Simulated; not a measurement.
# As12W6, PBE: a self-consistent calculation at fixed positions

Program: an electronic-structure code (development build), plane waves with its own PAW datasets. The cell is a slab in vacuum. It was generated, and needn't be a real material.

## Input

Lengths are in Å, energies in eV and positions fractional. Keys for the starting density, mixing and convergence are left out.

```yaml
crystal:
  lattice:
    - [6.029888, 0.0, 0.0]
    - [0.161509, 5.197944, 0.0]
    - [0.0, 0.0, 23.45570803]
  atoms:
    - { symbol: As, position: [0.268148, 0.878031, 0.40430287] }
    - { symbol: As, position: [0.371934, 0.86353, 0.54706765] }
    - { symbol: As, position: [0.636784, 0.890796, 0.67790912] }
    - { symbol: As, position: [0.963846, 0.362056, 0.43262119] }
    - { symbol: As, position: [0.146912, 0.392398, 0.55121768] }
    - { symbol: As, position: [0.296564, 0.399736, 0.68957054] }
    - { symbol: As, position: [0.491299, 0.208671, 0.39476301] }
    - { symbol: As, position: [0.664567, 0.207485, 0.5194767] }
    - { symbol: As, position: [0.842235, 0.220014, 0.66841922] }
    - { symbol: As, position: [0.621681, 0.717469, 0.31042946] }
    - { symbol: As, position: [0.74495, 0.691648, 0.44651543] }
    - { symbol: As, position: [0.904791, 0.699394, 0.57931574] }
    - { symbol: W, position: [0.865689, 0.977118, 0.36439276] }
    - { symbol: W, position: [0.011705, 0.007918, 0.50487627] }
    - { symbol: W, position: [0.185547, 0.965107, 0.6311272] }
    - { symbol: W, position: [0.246658, 0.480236, 0.33829592] }
    - { symbol: W, position: [0.387702, 0.512108, 0.48681231] }
    - { symbol: W, position: [0.544514, 0.55033, 0.6049857] }
kpoints:
  mp_grid: { grid: [3, 4, 1], shift: [0.0, 0.0, 0.0] }
magnetization:
  spin_polarized: false
scf:
  occupations: { method: fermi_dirac }
hamiltonian:
  pseudopotentials: { kind: paw }
  xc: pbe
basis:
  ecutwfc: 420
```

## Result

- Free energy: -120568.2848 eV per cell, -6698.2380 eV per atom (its zero depends on the PAW datasets)
- Energy extrapolated to zero smearing: -120568.0593 eV per cell
- Valence electrons: 264
- k-points at the start of the run: 7
- Spin: not polarised

Electrons near each atom are the smooth valence density's integral over a sphere (radii in Å: As 1.40, W 1.40). The spheres may overlap, only waves up to 11 Å⁻¹ are summed, and the values aren't ionic charges.

| Atom | Electrons |
|---|---|
| As 1 | 14.39 |
| As 2 | 15.04 |
| As 3 | 14.23 |
| As 4 | 14.51 |
| As 5 | 14.89 |
| As 6 | 13.84 |
| As 7 | 14.50 |
| As 8 | 14.52 |
| As 9 | 14.27 |
| As 10 | 14.00 |
| As 11 | 14.54 |
| As 12 | 14.70 |
| W 13 | 12.39 |
| W 14 | 12.82 |
| W 15 | 12.45 |
| W 16 | 12.19 |
| W 17 | 13.00 |
| W 18 | 12.65 |

Long-wave Fourier components of the smooth valence density, as the integral over the cell of the density times exp(-iG·r), in electrons:

| h k l | d, Å | Re | Im |
|---|---|---|---|
| 0 0 1 | 23.456 | -197 | 11.5 |
| 0 0 2 | 11.728 | 58.9 | -8.51 |
| 0 0 3 | 7.819 | 32.4 | -4.39 |
| 1 0 0 | 6.027 | -10.1 | 0.02 |
| 0 0 4 | 5.864 | -30.4 | 8.77 |
| 1 0 1 | 5.837 | 4.14 | 5.99 |
| 1 0 -1 | 5.837 | -0.93 | -1.25 |
| 1 0 2 | 5.361 | 9.93 | -9.43 |
| 1 0 -2 | 5.361 | 14.5 | -2.28 |
| 0 1 0 | 5.198 | -2.91 | 7.18 |
| 0 1 1 | 5.075 | 13.5 | -1.33 |
| 0 1 -1 | 5.075 | -9.31 | -7.16 |
| 1 0 3 | 4.773 | -8.87 | 4.50 |
| 1 0 -3 | 4.773 | -16.0 | 3.54 |

This state isn't known to be the ground state.
